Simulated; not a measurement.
# Y2Mn2O6, LDA +U: a self-consistent calculation at fixed positions

Program: an electronic-structure code (development build), plane waves with its own PAW datasets. The cell is disordered. It was generated, and needn't be a real material.

## Input

Lengths are in Å, energies in eV and positions fractional. Keys for the starting density, mixing and convergence are left out.

```yaml
crystal:
  lattice:
    - [6.097663, 0.0804, 1.43554]
    - [-1.316158, 4.796977, -0.985082]
    - [-1.34699, 3.129141, 4.074927]
  atoms:
    - { symbol: "Y", position: [0.440833, 0.917936, 0.368165], spin: 0.0 }
    - { symbol: "Y", position: [0.150163, 0.176335, 0.797237], spin: 0.0 }
    - { symbol: Mn, position: [0.458266, 0.594375, 0.012659], spin: 4.5 }
    - { symbol: Mn, position: [0.928991, 0.555665, 0.294285], spin: 4.5 }
    - { symbol: O, position: [0.583261, 0.468339, 0.442893], spin: 0.0 }
    - { symbol: O, position: [0.989576, 0.752958, 0.597883], spin: 0.0 }
    - { symbol: O, position: [0.10444, 0.584715, 0.927246], spin: 0.0 }
    - { symbol: O, position: [0.521982, 0.101387, 0.743445], spin: 0.0 }
    - { symbol: O, position: [0.825755, 0.243376, 0.098773], spin: 0.0 }
    - { symbol: O, position: [0.787831, 0.319292, 0.745884], spin: 0.0 }
kpoints:
  mp_grid: { grid: [3, 4, 4], shift: [0.5, 0.5, 0.0] }
magnetization:
  spin_polarized: true
scf:
  occupations: { method: fermi_dirac }
  lower_state_search: "off"
hamiltonian:
  pseudopotentials: { kind: paw }
  xc: lda
  hubbard:
    projectors: all-electron-ortho-atomic
    sites: [{ species: Mn, l: d, u_eff: 4.49 }]
basis:
  ecutwfc: 420
```

## Result

- Free energy: -18488.0503 eV per cell, -1848.8050 eV per atom (its zero depends on the PAW datasets)
- Energy extrapolated to zero smearing: -18487.9542 eV per cell
- Valence electrons: 88
- k-points at the start of the run: 24
- Spin: collinear
- Total spin moment of the cell: about 8.2 μB

Electrons near each atom are the smooth valence density's integral over a sphere (radii in Å: Y 1.40, Mn 1.40, O 0.95). The spheres may overlap, only waves up to 11 Å⁻¹ are summed, and the values aren't ionic charges. The spin moments are the program's own, from other spheres that don't overlap.

| Atom | Electrons | Spin moment, μB |
|---|---|---|
| Y 1 | 8.83 | -0.06 |
| Y 2 | 8.84 | -0.07 |
| Mn 3 | 14.06 | 4.01 |
| Mn 4 | 14.11 | 4.01 |
| O 5 | 5.53 | -0.10 |
| O 6 | 5.40 | -0.07 |
| O 7 | 5.48 | -0.07 |
| O 8 | 5.52 | -0.12 |
| O 9 | 5.44 | -0.09 |
| O 10 | 5.42 | -0.14 |

Long-wave Fourier components of the smooth valence density, as its integral over the cell times exp(-iG·r), in electrons:

| h k l | d, Å | Re | Im |
|---|---|---|---|
| 1 0 0 | 5.983 | -0.36 | 2.91 |
| 0 0 1 | 4.660 | 5.54 | -0.53 |
| 0 1 1 | 4.346 | 4.06 | 8.30 |
| 0 1 0 | 4.273 | -19.2 | 1.98 |
| 1 -1 0 | 4.082 | -15.0 | -6.03 |
| 1 -1 -1 | 3.945 | 6.23 | 12.1 |
| 1 0 1 | 3.838 | 3.80 | -6.28 |
| 1 0 -1 | 3.534 | -10.2 | -5.83 |
| 1 1 1 | 3.203 | 6.50 | 3.16 |
| 1 1 0 | 3.080 | 0.29 | -7.70 |
| 2 0 0 | 2.992 | 23.0 | 8.67 |
| 2 -1 0 | 2.873 | -2.81 | -22.9 |
| 2 -1 -1 | 2.758 | -8.45 | -16.0 |
| 0 1 2 | 2.642 | -11.1 | 8.01 |

This state isn't known to be the ground state.
